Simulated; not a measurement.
# Ge4Pt4Se4, RPBE with spin-orbit coupling: a self-consistent calculation at fixed positions

Program: an electronic-structure code (development build), plane waves with its own PAW datasets. The cell is strained, with displaced atoms. It was generated, and needn't be a real material.

## Input

Lengths are in Å, energies in eV and positions fractional. Keys for the starting density, mixing and convergence are left out.

```yaml
crystal:
  lattice:
    - [6.066554, -0.004571, -0.004694]
    - [-0.004614, 6.100723, -0.000449]
    - [-0.004676, -0.000443, 6.013926]
  atoms:
    - { symbol: Ge, position: [0.371153, 0.122788, 0.589684] }
    - { symbol: Ge, position: [0.621058, 0.855999, 0.12196] }
    - { symbol: Ge, position: [0.129563, 0.130881, 0.135913] }
    - { symbol: Ge, position: [0.886692, 0.851578, 0.624015] }
    - { symbol: Pt, position: [0.016103, 0.740386, 0.996034] }
    - { symbol: Pt, position: [0.999134, 0.273202, 0.504627] }
    - { symbol: Pt, position: [0.502111, 0.746889, 0.499696] }
    - { symbol: Pt, position: [0.503516, 0.255414, 0.987455] }
    - { symbol: Se, position: [0.625739, 0.349626, 0.396432] }
    - { symbol: Se, position: [0.373927, 0.625807, 0.877101] }
    - { symbol: Se, position: [0.87649, 0.359353, 0.889716] }
    - { symbol: Se, position: [0.124473, 0.612637, 0.370454] }
kpoints:
  mp_grid: { grid: [3, 3, 3], shift: [0.5, 0.5, 0.5] }
magnetization:
  noncollinear: true
  spin_orbit: true
scf:
  occupations: { method: fermi_dirac }
hamiltonian:
  pseudopotentials: { kind: paw_fr }
  xc: rpbe
basis:
  ecutwfc: 420
```

## Result

- Free energy: -89394.2816 eV per cell, -7449.5235 eV per atom (its zero depends on the PAW datasets)
- Energy extrapolated to zero smearing: -89394.2756 eV per cell
- Valence electrons: 192
- k-points at the start of the run: 14
- Spin: spinor wavefunctions, with every site's spin moment under 0.01 μB

Electrons near each atom are the smooth valence density's integral over a sphere (radii in Å: Ge 1.40, Pt 1.40, Se 1.40). The spheres may overlap, only waves up to 11 Å⁻¹ are summed, and the values aren't ionic charges.

| Atom | Electrons |
|---|---|
| Ge 1 | 13.07 |
| Ge 2 | 12.92 |
| Ge 3 | 12.96 |
| Ge 4 | 12.94 |
| Pt 5 | 17.25 |
| Pt 6 | 17.31 |
| Pt 7 | 17.21 |
| Pt 8 | 17.15 |
| Se 9 | 15.26 |
| Se 10 | 15.32 |
| Se 11 | 15.27 |
| Se 12 | 15.35 |

Long-wave Fourier components of the smooth valence density, as the integral over the cell of the density times exp(-iG·r), in electrons:

| h k l | d, Å | Re | Im |
|---|---|---|---|
| 0 1 0 | 6.101 | -9.76 | -1.06 |
| 1 0 0 | 6.066 | 0.51 | -2.38 |
| 0 0 1 | 6.014 | -2.19 | -0.49 |
| 1 -1 0 | 4.305 | -8.11 | 0.10 |
| 1 1 0 | 4.298 | 1.13 | 0.08 |
| 0 1 -1 | 4.283 | 0.70 | 4.02 |
| 0 1 1 | 4.282 | -1.94 | 0.94 |
| 1 0 -1 | 4.274 | 3.21 | 0.08 |
| 1 0 1 | 4.268 | -0.78 | -0.40 |
| 1 -1 -1 | 3.502 | 0.45 | -13.4 |
| 1 1 -1 | 3.499 | 4.68 | 11.2 |
| 1 -1 1 | 3.499 | 0.25 | -12.0 |
| 1 1 1 | 3.495 | 5.20 | 19.4 |
| 0 2 0 | 3.050 | -53.0 | 0.90 |

This state isn't known to be the ground state.
